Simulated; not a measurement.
# I4Cu2Hg, r2SCAN: a self-consistent calculation at fixed positions

Program: an electronic-structure code (development build), plane waves with its own PAW datasets. The cell is a crystal's, with a point defect. It was generated, and needn't be a real material.

## Input

Lengths are in Å, energies in eV and positions fractional. Keys for the starting density, mixing and convergence are left out.

```yaml
crystal:
  lattice:
    - [0.016917, 6.205478, 0.013876]
    - [6.196878, 0.016917, -0.001283]
    - [3.108187, 3.097254, -6.211654]
  atoms:
    - { symbol: I, position: [0.407908, 0.388645, 0.734691] }
    - { symbol: I, position: [0.605231, 0.138799, 0.260689] }
    - { symbol: Cu, position: [0.86719, 0.850244, 0.741948] }
    - { symbol: I, position: [0.142807, 0.606281, 0.25574] }
    - { symbol: Cu, position: [0.745593, 0.229671, 0.513878] }
    - { symbol: I, position: [0.260922, 0.765047, 0.494074] }
    - { symbol: Hg, position: [0.005692, 0.985881, 0.997847] }
kpoints:
  mp_grid: { grid: [3, 3, 3], shift: [0.0, 0.5, 0.0] }
magnetization:
  spin_polarized: false
scf:
  occupations: { method: fermi_dirac }
  lower_state_search: "off"
hamiltonian:
  pseudopotentials: { kind: paw }
  xc: r2scan
basis:
  ecutwfc: 500
```

## Result

- Free energy: -57196.3977 eV per cell, -8170.9140 eV per atom (its zero depends on the PAW datasets)
- Energy extrapolated to zero smearing: -57196.3363 eV per cell
- Valence electrons: 126
- k-points at the start of the run: 14
- Spin: not polarised

Electrons near each atom are the smooth valence density's integral over a sphere (radii in Å: I 1.40, Cu 1.40, Hg 1.40). The spheres may overlap, only waves up to 11 Å⁻¹ are summed, and the values aren't ionic charges.

| Atom | Electrons |
|---|---|
| I 1 | 15.17 |
| I 2 | 15.17 |
| Cu 3 | 18.15 |
| I 4 | 15.14 |
| Cu 5 | 18.30 |
| I 6 | 15.28 |
| Hg 7 | 18.58 |

Long-wave Fourier components of the smooth valence density, as the integral over the cell of the density times exp(-iG·r), in electrons:

| h k l | d, Å | Re | Im |
|---|---|---|---|
| 0 0 1 | 6.218 | -18.4 | 4.18 |
| 1 0 0 | 5.562 | 13.1 | 5.30 |
| 0 1 1 | 5.547 | 8.97 | 7.08 |
| 0 1 0 | 5.545 | 18.0 | 1.13 |
| 1 0 1 | 5.543 | 10.0 | -1.56 |
| 1 1 1 | 4.397 | -16.5 | -0.72 |
| 1 -1 0 | 4.373 | -9.58 | -3.73 |
| 1 1 0 | 3.595 | 40.8 | 51.0 |
| 1 1 2 | 3.585 | 42.8 | -49.5 |
| 1 -1 -1 | 3.583 | 37.2 | -51.4 |
| 1 -1 1 | 3.571 | 43.3 | 45.9 |
| 1 0 -1 | 3.454 | 24.7 | -7.83 |
| 0 1 2 | 3.446 | 14.8 | -5.10 |
| 0 1 -1 | 3.445 | 16.0 | 3.15 |

This state isn't known to be the ground state.
